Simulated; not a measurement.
# Cu2Bi4S8K2, r2SCAN: a self-consistent calculation at fixed positions

Program: an electronic-structure code (development build), plane waves with its own PAW datasets. The cell is strained, with displaced atoms. It was generated, and needn't be a real material.

## Input

Lengths are in Å, energies in eV and positions fractional. Keys for the starting density, mixing and convergence are left out.

```yaml
crystal:
  lattice:
    - [3.900076, -0.010279, 0.002816]
    - [1.967611, -6.644798, 0.029531]
    - [-0.009971, 0.058243, -13.832576]
  atoms:
    - { symbol: Cu, position: [0.163396, 0.691673, 0.520633] }
    - { symbol: Cu, position: [0.841004, 0.306648, 0.029156] }
    - { symbol: Bi, position: [0.369258, 0.238405, 0.829702] }
    - { symbol: Bi, position: [0.613203, 0.780715, 0.332406] }
    - { symbol: S, position: [0.231019, 0.506168, 0.37308] }
    - { symbol: S, position: [0.755006, 0.520505, 0.8703] }
    - { symbol: S, position: [0.281263, 0.463549, 0.643283] }
    - { symbol: S, position: [0.698826, 0.530974, 0.13219] }
    - { symbol: Bi, position: [0.669598, 0.690409, 0.708365] }
    - { symbol: Bi, position: [0.352162, 0.306871, 0.209074] }
    - { symbol: S, position: [0.01237, 0.974081, 0.780697] }
    - { symbol: S, position: [0.987011, 0.030908, 0.276788] }
    - { symbol: K, position: [0.104516, 0.767482, 0.99793] }
    - { symbol: K, position: [0.895835, 0.218327, 0.492712] }
    - { symbol: S, position: [0.407382, 0.137342, 0.996141] }
    - { symbol: S, position: [0.57807, 0.863919, 0.499966] }
kpoints:
  mp_grid: { grid: [5, 3, 2], shift: [0.0, 0.5, 0.0] }
magnetization:
  spin_polarized: false
scf:
  occupations: { method: fermi_dirac }
  lower_state_search: "off"
hamiltonian:
  pseudopotentials: { kind: paw }
  xc: r2scan
basis:
  ecutwfc: 500
```

## Result

- Free energy: -73246.7871 eV per cell, -4577.9242 eV per atom (its zero depends on the PAW datasets)
- Energy extrapolated to zero smearing: -73246.7865 eV per cell
- Valence electrons: 164
- k-points at the start of the run: 16
- Spin: not polarised

Electrons near each atom are the smooth valence density's integral over a sphere (radii in Å: Cu 1.40, Bi 1.40, S 1.32, K 1.40). The spheres may overlap, only waves up to 11 Å⁻¹ are summed, and the values aren't ionic charges.

| Atom | Electrons |
|---|---|
| Cu 1 | 18.86 |
| Cu 2 | 19.01 |
| Bi 3 | 12.80 |
| Bi 4 | 12.84 |
| S 5 | 5.46 |
| S 6 | 5.46 |
| S 7 | 5.45 |
| S 8 | 5.58 |
| Bi 9 | 12.76 |
| Bi 10 | 12.72 |
| S 11 | 5.36 |
| S 12 | 5.39 |
| K 13 | 7.88 |
| K 14 | 7.86 |
| S 15 | 5.56 |
| S 16 | 5.59 |

Long-wave Fourier components of the smooth valence density, as its integral over the cell times exp(-iG·r), in electrons:

| h k l | d, Å | Re | Im |
|---|---|---|---|
| 0 0 1 | 13.832 | -0.04 | -0.71 |
| 0 0 2 | 6.916 | 12.3 | 3.16 |
| 0 1 0 | 6.639 | -19.4 | 0.28 |
| 0 1 -1 | 6.005 | 5.69 | -39.7 |
| 0 1 1 | 5.966 | -8.07 | -42.3 |
| 0 1 -2 | 4.810 | -2.60 | -11.9 |
| 0 1 2 | 4.769 | -6.39 | 14.5 |
| 0 0 3 | 4.611 | -1.00 | -3.98 |
| 0 1 -3 | 3.802 | 1.30 | 7.52 |
| 0 1 3 | 3.772 | -0.28 | 11.0 |
| 1 1 0 | 3.747 | 1.56 | 0.63 |
| 1 0 0 | 3.737 | 1.96 | -0.68 |
| 1 1 -1 | 3.620 | 0.74 | -11.8 |
| 1 1 1 | 3.614 | -0.89 | -16.2 |

This state isn't known to be the ground state.
